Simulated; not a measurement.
# Se4CrNb2, r2SCAN: a self-consistent calculation at fixed positions

Program: an electronic-structure code (development build), plane waves with its own PAW datasets. The cell is strained, with displaced atoms. It was generated, and needn't be a real material.

## Input

Lengths are in Å, energies in eV and positions fractional. Keys for the starting density, mixing and convergence are left out.

```yaml
crystal:
  lattice:
    - [-0.011989, 3.442814, -0.039384]
    - [3.859613, -1.797262, 5.389591]
    - [3.094779, 0.051694, -5.475709]
  atoms:
    - { symbol: Se, position: [0.650062, 0.260816, 0.964937] }
    - { symbol: Se, position: [0.366606, 0.731453, 0.01488] }
    - { symbol: Cr, position: [0.024351, 0.983453, 0.95758] }
    - { symbol: Se, position: [0.868189, 0.776502, 0.536125] }
    - { symbol: Se, position: [0.104469, 0.21341, 0.441331] }
    - { symbol: Nb, position: [0.252589, 0.502721, 0.306649] }
    - { symbol: Nb, position: [0.715689, 0.492313, 0.657498] }
kpoints:
  mp_grid: { grid: [6, 3, 3], shift: [0.0, 0.0, 0.0] }
magnetization:
  spin_polarized: false
scf:
  occupations: { method: fermi_dirac }
  lower_state_search: "off"
hamiltonian:
  pseudopotentials: { kind: paw }
  xc: r2scan
basis:
  ecutwfc: 500
```

## Result

- Free energy: -34426.4756 eV per cell, -4918.0679 eV per atom (its zero depends on the PAW datasets)
- Energy extrapolated to zero smearing: -34426.3882 eV per cell
- Valence electrons: 104
- k-points at the start of the run: 28
- Spin: not polarised

Electrons near each atom are the smooth valence density's integral over a sphere (radii in Å: Se 1.40, Cr 1.40, Nb 1.40). The spheres may overlap, only waves up to 11 Å⁻¹ are summed, and the values aren't ionic charges.

| Atom | Electrons |
|---|---|
| Se 1 | 15.26 |
| Se 2 | 15.22 |
| Cr 3 | 13.43 |
| Se 4 | 15.61 |
| Se 5 | 15.46 |
| Nb 6 | 11.69 |
| Nb 7 | 11.75 |

Long-wave Fourier components of the smooth valence density, as the integral over the cell of the density times exp(-iG·r), in electrons:

| h k l | d, Å | Re | Im |
|---|---|---|---|
| 0 1 0 | 5.996 | -6.19 | 1.06 |
| 0 0 1 | 5.707 | 3.13 | 2.03 |
| 0 1 -1 | 5.427 | 16.7 | -2.66 |
| 0 1 1 | 3.469 | 7.41 | 3.67 |
| 1 -1 0 | 3.324 | 13.0 | -0.17 |
| 1 0 0 | 3.293 | 10.5 | 0.53 |
| 0 2 -1 | 3.282 | 5.12 | 0.07 |
| 0 1 -2 | 3.139 | -0.25 | -3.97 |
| 1 -1 1 | 3.041 | -5.30 | 0.93 |
| 0 2 0 | 2.998 | -18.8 | 0.05 |
| 1 0 -1 | 2.996 | -0.55 | -2.90 |
| 0 0 2 | 2.853 | 37.7 | 7.96 |
| 1 -1 -1 | 2.729 | -39.5 | -1.49 |
| 1 0 1 | 2.728 | -34.5 | -4.16 |

This state isn't known to be the ground state. Spin polarisation was switched off, and a magnetic state may lie much lower.
